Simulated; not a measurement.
# CrFeZn, PBE: a self-consistent calculation at fixed positions

Program: an electronic-structure code (development build), plane waves with its own PAW datasets. The cell is a known structure type with other elements put in, at an estimated volume. It was generated, and needn't be a real material.

## Input

Lengths are in Å, energies in eV and positions fractional. Keys for the starting density, mixing and convergence are left out.

```yaml
crystal:
  lattice:
    - [2.69928151, 0.0, 0.0]
    - [-1.34964075, 2.33764636, 0.0]
    - [0.0, 0.0, 6.6117281]
  atoms:
    - { symbol: Cr, position: [0.0, 0.0, 0.0], spin: 2.01, spin_axis: [0.72978, 0.68355, 0.01296] }
    - { symbol: Fe, position: [0.333333333, 0.666666667, 0.333333333], spin: 2.67, spin_axis: [0.64146, 0.06113, -0.76472] }
    - { symbol: Zn, position: [0.666666667, 0.333333333, 0.666666667] }
kpoints:
  mp_grid: { grid: [8, 8, 3], shift: [0.0, 0.0, 0.5] }
magnetization:
  noncollinear: true
  spin_orbit: false
scf:
  occupations: { method: fermi_dirac }
hamiltonian:
  pseudopotentials: { kind: paw }
  xc: pbe
basis:
  ecutwfc: 420
```

## Result

The moments were held by a constraint that the input above leaves out: spin_locking {"lock_directions": true}.

- Free energy: -11176.3154 eV per cell, -3725.4385 eV per atom (its zero depends on the PAW datasets)
- Energy extrapolated to zero smearing: -11176.2486 eV per cell
- Valence electrons: 42
- k-points at the start of the run: 25
- Spin: spinor wavefunctions
- Total spin moment of the cell: about (1.6, 0.1, -1.9) μB

Electrons near each atom are the smooth valence density's integral over a sphere (radii in Å: Cr 1.40, Fe 1.40, Zn 1.40). The spheres may overlap, only waves up to 11 Å⁻¹ are summed, and the values aren't ionic charges. The spin moments are the program's own, under a smooth weight round each atom that overlaps its neighbours', so an atom can show some of a neighbour's spin and they needn't add up to the total.

| Atom | Electrons | Spin moment (x, y, z), μB |
|---|---|---|
| Cr 1 | 13.42 | 0.00, 0.00, 0.00 |
| Fe 2 | 15.57 | 1.52, 0.14, -1.81 |
| Zn 3 | 11.50 | -0.01, 0.00, 0.01 |

Long-wave Fourier components of the smooth valence density, as its integral over the cell times exp(-iG·r), in electrons:

| h k l | d, Å | Re | Im |
|---|---|---|---|
| 0 0 1 | 6.612 | -0.14 | -3.30 |
| 0 0 2 | 3.306 | -0.48 | 2.74 |
| 0 1 0 | 2.338 | -0.75 | 2.07 |
| 1 0 0 | 2.338 | -0.75 | -2.07 |
| 1 -1 0 | 2.338 | -0.75 | 2.07 |
| 0 1 1 | 2.204 | 23.2 | 0.00 |
| 0 1 -1 | 2.204 | -0.79 | -1.94 |
| 1 0 1 | 2.204 | -0.79 | 1.94 |
| 1 0 -1 | 2.204 | 23.2 | 0.00 |
| 1 -1 1 | 2.204 | 23.2 | 0.00 |
| 1 -1 -1 | 2.204 | -0.79 | -1.94 |
| 0 0 3 | 2.204 | 23.3 | 0.01 |
| 0 1 2 | 1.909 | -0.81 | -1.65 |
| 0 1 -2 | 1.909 | 20.3 | 0.00 |
